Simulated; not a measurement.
# Tm6S10, PBE: a self-consistent calculation at fixed positions

Program: an electronic-structure code (development build), plane waves with its own PAW datasets. The cell is a known structure type with other elements put in, at an estimated volume. It was generated, and needn't be a real material.

## Input

Lengths are in Å, energies in eV and positions fractional. Keys for the starting density, mixing and convergence are left out.

```yaml
crystal:
  lattice:
    - [3.559703, 0.0, 0.0]
    - [1.779851, -4.399255, 0.0]
    - [0.0, 0.0, -18.155353]
  atoms:
    - { symbol: Tm, position: [0.29644, 0.40712, 0.89682] }
    - { symbol: Tm, position: [0.70356, 0.59288, 0.39682] }
    - { symbol: Tm, position: [0.70356, 0.59288, 0.10318] }
    - { symbol: Tm, position: [0.29644, 0.40712, 0.60318] }
    - { symbol: Tm, position: [0.01064, 0.97872, 0.75] }
    - { symbol: Tm, position: [0.98936, 0.02128, 0.25] }
    - { symbol: S, position: [0.0985, 0.803, 0.4922] }
    - { symbol: S, position: [0.9015, 0.197, 0.9922] }
    - { symbol: S, position: [0.9015, 0.197, 0.5078] }
    - { symbol: S, position: [0.0985, 0.803, 0.0078] }
    - { symbol: S, position: [0.5745, 0.851, 0.8554] }
    - { symbol: S, position: [0.4255, 0.149, 0.3554] }
    - { symbol: S, position: [0.4255, 0.149, 0.1446] }
    - { symbol: S, position: [0.5745, 0.851, 0.6446] }
    - { symbol: S, position: [0.2955, 0.409, 0.75] }
    - { symbol: S, position: [0.7045, 0.591, 0.25] }
kpoints:
  mp_grid: { grid: [6, 4, 1], shift: [0.5, 0.0, 0.0] }
magnetization:
  spin_polarized: false
scf:
  occupations: { method: fermi_dirac }
  lower_state_search: "off"
hamiltonian:
  pseudopotentials: { kind: paw }
  xc: pbe
basis:
  ecutwfc: 420
```

## Result

- Free energy: -86508.6641 eV per cell, -5406.7915 eV per atom (its zero depends on the PAW datasets)
- Energy extrapolated to zero smearing: -86507.5516 eV per cell
- Valence electrons: 198
- k-points at the start of the run: 12
- Spin: not polarised

Electrons near each atom are the smooth valence density's integral over a sphere (radii in Å: Tm 1.40, S 1.32). The spheres may overlap, only waves up to 11 Å⁻¹ are summed, and the values aren't ionic charges.

| Atom | Electrons |
|---|---|
| Tm 1 | 21.10 |
| Tm 2 | 21.10 |
| Tm 3 | 21.10 |
| Tm 4 | 21.10 |
| Tm 5 | 21.17 |
| Tm 6 | 21.17 |
| S 7 | 6.07 |
| S 8 | 6.07 |
| S 9 | 6.07 |
| S 10 | 6.07 |
| S 11 | 5.54 |
| S 12 | 5.54 |
| S 13 | 5.54 |
| S 14 | 5.54 |
| S 15 | 5.64 |
| S 16 | 5.64 |

Long-wave Fourier components of the smooth valence density, as its integral over the cell times exp(-iG·r), in electrons:

| h k l | d, Å | Re | Im |
|---|---|---|---|
| 0 0 2 | 9.078 | -14.6 | 0.00 |
| 0 0 4 | 4.539 | -16.8 | 0.00 |
| 0 1 0 | 4.399 | -17.2 | 0.00 |
| 0 1 1 | 4.276 | 14.4 | 0.00 |
| 0 1 -1 | 4.276 | -14.4 | 0.00 |
| 0 1 2 | 3.959 | -43.0 | 0.00 |
| 0 1 -2 | 3.959 | -43.0 | 0.00 |
| 0 1 3 | 3.558 | 33.6 | 0.00 |
| 0 1 -3 | 3.558 | -33.6 | 0.00 |
| 1 0 0 | 3.300 | 10.8 | 0.00 |
| 1 1 0 | 3.300 | 10.8 | 0.00 |
| 1 0 1 | 3.247 | 41.6 | 0.00 |
| 1 0 -1 | 3.247 | -41.6 | 0.00 |
| 1 1 1 | 3.247 | -41.6 | 0.00 |

This state isn't known to be the ground state.
